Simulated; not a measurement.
# I2TeGd2, r2SCAN: a self-consistent calculation at fixed positions

Program: an electronic-structure code (development build), plane waves with its own PAW datasets. The cell is a known structure type with other elements put in, at an estimated volume. It was generated, and needn't be a real material.

## Input

Lengths are in Å, energies in eV and positions fractional. Keys for the starting density, mixing and convergence are left out.

```yaml
crystal:
  lattice:
    - [0.0, 4.6876837, 0.0]
    - [4.6876837, 0.0, 0.0]
    - [2.34384185, 2.34384185, -7.41368602]
  atoms:
    - { symbol: I, position: [0.25, 0.75, 0.5] }
    - { symbol: I, position: [0.75, 0.25, 0.5] }
    - { symbol: Te, position: [0.0, 0.0, 0.0] }
    - { symbol: Gd, position: [0.33933, 0.33933, 0.32134] }
    - { symbol: Gd, position: [0.66067, 0.66067, 0.67866] }
kpoints:
  mp_grid: { grid: [4, 4, 3], shift: [0.0, 0.0, 0.5] }
magnetization:
  spin_polarized: false
scf:
  occupations: { method: fermi_dirac }
  lower_state_search: standard
hamiltonian:
  pseudopotentials: { kind: paw }
  xc: r2scan
basis:
  ecutwfc: 500
```

## Result

- Free energy: -40728.5124 eV per cell, -8145.7025 eV per atom (its zero depends on the PAW datasets)
- Energy extrapolated to zero smearing: -40728.4963 eV per cell
- Valence electrons: 86
- k-points at the start of the run: 26 (the crystal's symmetry wasn't imposed)
- Spin: not polarised

Electrons near each atom are the smooth valence density's integral over a sphere (radii in Å: I 1.40, Te 1.40, Gd 1.40). The spheres may overlap, only waves up to 11 Å⁻¹ are summed, and the values aren't ionic charges.

| Atom | Electrons |
|---|---|
| I 1 | 15.59 |
| I 2 | 15.58 |
| Te 3 | 14.02 |
| Gd 4 | 16.22 |
| Gd 5 | 16.22 |

Long-wave Fourier components of the smooth valence density, as its integral over the cell times exp(-iG·r), in electrons:

| h k l | d, Å | Re | Im |
|---|---|---|---|
| 0 0 1 | 7.414 | -30.1 | 0.00 |
| 0 1 0 | 4.470 | -2.00 | 0.02 |
| 0 1 1 | 4.470 | -2.00 | -0.02 |
| 1 0 0 | 4.470 | -2.00 | -0.02 |
| 1 0 1 | 4.470 | -2.00 | 0.02 |
| 0 0 2 | 3.707 | 19.7 | 0.00 |
| 0 1 2 | 3.401 | 33.8 | 0.02 |
| 0 1 -1 | 3.401 | 33.8 | -0.02 |
| 1 0 2 | 3.401 | 33.8 | -0.02 |
| 1 0 -1 | 3.401 | 33.8 | 0.02 |
| 1 1 1 | 3.315 | 11.1 | 0.00 |
| 1 -1 0 | 3.315 | 11.1 | 0.00 |
| 1 1 0 | 3.026 | 20.4 | 0.00 |
| 1 1 2 | 3.026 | 20.4 | 0.00 |

This state isn't known to be the ground state.
